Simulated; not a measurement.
# MnC2H2Yb, r2SCAN: a self-consistent calculation at fixed positions

Program: an electronic-structure code (development build), plane waves with its own PAW datasets. The cell is a crystal's, with a point defect. It was generated, and needn't be a real material.

## Input

Lengths are in Å, energies in eV and positions fractional. Keys for the starting density, mixing and convergence are left out.

```yaml
crystal:
  lattice:
    - [3.536394, 0.075637, 0.047898]
    - [-1.702693, 3.053998, -0.041466]
    - [0.072189, -0.030485, 5.409329]
  atoms:
    - { symbol: Mn, position: [0.028216, 0.019689, 0.004732] }
    - { symbol: C, position: [0.308484, 0.665013, 0.795181] }
    - { symbol: C, position: [0.641999, 0.324193, 0.216813] }
    - { symbol: H, position: [0.375797, 0.671479, 0.579794] }
    - { symbol: H, position: [0.631341, 0.340258, 0.436965] }
    - { symbol: Yb, position: [0.0065, 0.123108, 0.477701] }
kpoints:
  mp_grid: { grid: [6, 6, 4], shift: [0.0, 0.5, 0.0] }
magnetization:
  spin_polarized: false
scf:
  occupations: { method: fermi_dirac }
  lower_state_search: standard
hamiltonian:
  pseudopotentials: { kind: paw }
  xc: r2scan
total_charge: -1
basis:
  ecutwfc: 500
```

## Result

- Free energy: -18227.6842 eV per cell, -3037.9474 eV per atom (its zero depends on the PAW datasets)
- Energy extrapolated to zero smearing: -18227.5768 eV per cell
- Valence electrons: 50
- k-points at the start of the run: 72
- Spin: not polarised

Electrons near each atom are the smooth valence density's integral over a sphere (radii in Å: Mn 1.40, C 1.06, H 0.66, Yb 1.40). The spheres may overlap, only waves up to 11 Å⁻¹ are summed, and the values aren't ionic charges.

| Atom | Electrons |
|---|---|
| Mn 1 | 14.59 |
| C 2 | 3.82 |
| C 3 | 3.90 |
| H 4 | 0.91 |
| H 5 | 0.91 |
| Yb 6 | 22.79 |

Long-wave Fourier components of the smooth valence density, as its integral over the cell times exp(-iG·r), in electrons:

| h k l | d, Å | Re | Im |
|---|---|---|---|
| 0 0 1 | 5.408 | -7.28 | -3.30 |
| 1 0 0 | 3.125 | 24.0 | -2.97 |
| 0 1 0 | 3.090 | 19.5 | -13.2 |
| 1 -1 0 | 3.012 | 19.9 | 10.2 |
| 1 0 1 | 2.727 | -1.73 | -3.28 |
| 0 0 2 | 2.704 | 21.3 | 3.89 |
| 0 1 -1 | 2.697 | 4.30 | 11.6 |
| 1 0 -1 | 2.685 | -9.16 | 0.54 |
| 0 1 1 | 2.669 | -6.72 | 7.58 |
| 1 -1 1 | 2.665 | -4.34 | -12.8 |
| 1 -1 -1 | 2.599 | 0.48 | -8.16 |
| 1 0 2 | 2.063 | 20.5 | 1.34 |
| 0 1 -2 | 2.047 | 14.8 | -10.9 |
| 1 -1 2 | 2.042 | 14.8 | 9.36 |

This state isn't known to be the ground state.
